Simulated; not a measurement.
# CaO2, r2SCAN: a self-consistent calculation at fixed positions

Program: an electronic-structure code (development build), plane waves with its own PAW datasets. The system is an isolated atom, molecule or cluster in a periodic box.

## Input

Lengths are in Å, energies in eV and positions fractional. Keys for the starting density, mixing and convergence are left out.

```yaml
crystal:
  lattice:
    - [12.523035, 0.0, 0.0]
    - [0.0, 11.555732, 0.0]
    - [0.0, 0.0, 13.965768]
  atoms:
    - { symbol: Ca, position: [0.504685346, 0.497796956, 0.492188642] }
    - { symbol: O, position: [0.571120975, 0.464779474, 0.384573713] }
    - { symbol: O, position: [0.428879025, 0.535220526, 0.615426287] }
kpoints:
  mp_grid: { grid: [1, 1, 1], shift: [0.0, 0.0, 0.0] }
magnetization:
  spin_polarized: false
scf:
  occupations: { method: fermi_dirac }
  lower_state_search: "off"
hamiltonian:
  pseudopotentials: { kind: paw }
  xc: r2scan
basis:
  ecutwfc: 500
```

## Result

- Free energy: -2952.5806 eV per cell, -984.1935 eV per atom (its zero depends on the PAW datasets)
- Energy extrapolated to zero smearing: -2952.5389 eV per cell
- Valence electrons: 22
- k-points at the start of the run: 1
- Spin: not polarised

Electrons near each atom are the smooth valence density's integral over a sphere (radii in Å: Ca 1.40, O 0.95). The spheres may overlap, only waves up to 11 Å⁻¹ are summed, and the values aren't ionic charges.

| Atom | Electrons |
|---|---|
| Ca 1 | 9.26 |
| O 2 | 5.52 |
| O 3 | 5.36 |

Long-wave Fourier components of the smooth valence density, as its integral over the cell times exp(-iG·r), in electrons:

| h k l | d, Å | Re | Im |
|---|---|---|---|
| 0 0 1 | 13.966 | -18.3 | -0.43 |
| 1 0 0 | 12.523 | -20.2 | 0.26 |
| 0 1 0 | 11.556 | -21.0 | -0.12 |
| 1 0 1 | 9.324 | 20.5 | 0.17 |
| 1 0 -1 | 9.324 | 13.3 | -0.66 |
| 0 1 1 | 8.903 | 15.7 | 0.53 |
| 0 1 -1 | 8.903 | 19.4 | -0.30 |
| 1 1 0 | 8.492 | 20.5 | -0.14 |
| 1 -1 0 | 8.492 | 18.1 | -0.37 |
| 1 1 1 | 7.256 | -18.9 | -0.28 |
| 1 1 -1 | 7.256 | -15.3 | 0.54 |
| 1 -1 1 | 7.256 | -20.4 | -0.05 |
| 1 -1 -1 | 7.256 | -10.3 | 0.75 |
| 0 0 2 | 6.983 | 9.53 | 0.79 |

This state isn't known to be the ground state.
